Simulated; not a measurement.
# K2In2Te4, r2SCAN: a self-consistent calculation at fixed positions

Program: an electronic-structure code (development build), plane waves with its own PAW datasets. The cell matches entry 2001367 of the Crystallography Open Database, at 1.003 times its volume per atom.

## Input

Lengths are in Å, energies in eV and positions fractional. Keys for the starting density, mixing and convergence are left out.

```yaml
crystal:
  lattice:
    - [-4.303662, 4.303662, 3.659965]
    - [4.303662, -4.303662, 3.659965]
    - [4.303662, 4.303662, -3.659965]
  atoms:
    - { symbol: K, position: [0.25, 0.25, 0.0] }
    - { symbol: K, position: [0.75, 0.75, 0.0] }
    - { symbol: In, position: [0.75, 0.25, 0.5] }
    - { symbol: In, position: [0.25, 0.75, 0.5] }
    - { symbol: Te, position: [0.17544, 0.32456, 0.5] }
    - { symbol: Te, position: [0.32456, 0.82456, 0.14912] }
    - { symbol: Te, position: [0.82456, 0.67544, 0.5] }
    - { symbol: Te, position: [0.67544, 0.17544, 0.85088] }
kpoints:
  mp_grid: { grid: [3, 3, 3], shift: [0.5, 0.5, 0.5] }
magnetization:
  spin_polarized: false
scf:
  occupations: { method: fermi_dirac, width: 0.0121 }
  lower_state_search: "off"
hamiltonian:
  pseudopotentials: { kind: paw }
  xc: r2scan
basis:
  ecutwfc: 500
```

## Result

- Free energy: -42295.0206 eV per cell, -5286.8776 eV per atom (its zero depends on the PAW datasets)
- Energy extrapolated to zero smearing: -42295.0206 eV per cell
- Valence electrons: 108
- k-points at the start of the run: 6
- Spin: not polarised

Electrons near each atom are the smooth valence density's integral over a sphere (radii in Å: K 1.40, In 1.40, Te 1.40). The spheres may overlap, only waves up to 11 Å⁻¹ are summed, and the values aren't ionic charges.

| Atom | Electrons |
|---|---|
| K 1 | 7.82 |
| K 2 | 7.82 |
| In 3 | 11.42 |
| In 4 | 11.42 |
| Te 5 | 14.17 |
| Te 6 | 14.17 |
| Te 7 | 14.17 |
| Te 8 | 14.17 |

Long-wave Fourier components of the smooth valence density, as its integral over the cell times exp(-iG·r), in electrons:

| h k l | d, Å | Re | Im |
|---|---|---|---|
| 0 0 1 | 6.086 | -18.4 | 0.00 |
| 1 -1 0 | 6.086 | -18.4 | 0.00 |
| 1 -1 1 | 4.304 | 3.48 | 0.00 |
| 1 -1 -1 | 4.304 | 3.48 | 0.00 |
| 1 1 -1 | 3.660 | 15.0 | 0.00 |
| 0 1 1 | 3.407 | 30.1 | 0.00 |
| 0 1 -2 | 3.407 | -30.1 | 0.00 |
| 1 0 1 | 3.407 | -30.1 | 0.00 |
| 1 0 -2 | 3.407 | 30.1 | 0.00 |
| 1 -2 0 | 3.407 | -30.1 | 0.00 |
| 1 -2 1 | 3.407 | 30.1 | 0.00 |
| 2 -1 0 | 3.407 | 30.1 | 0.00 |
| 2 -1 -1 | 3.407 | -30.1 | 0.00 |
| 0 2 -1 | 3.136 | -2.81 | 0.00 |

This state isn't known to be the ground state.
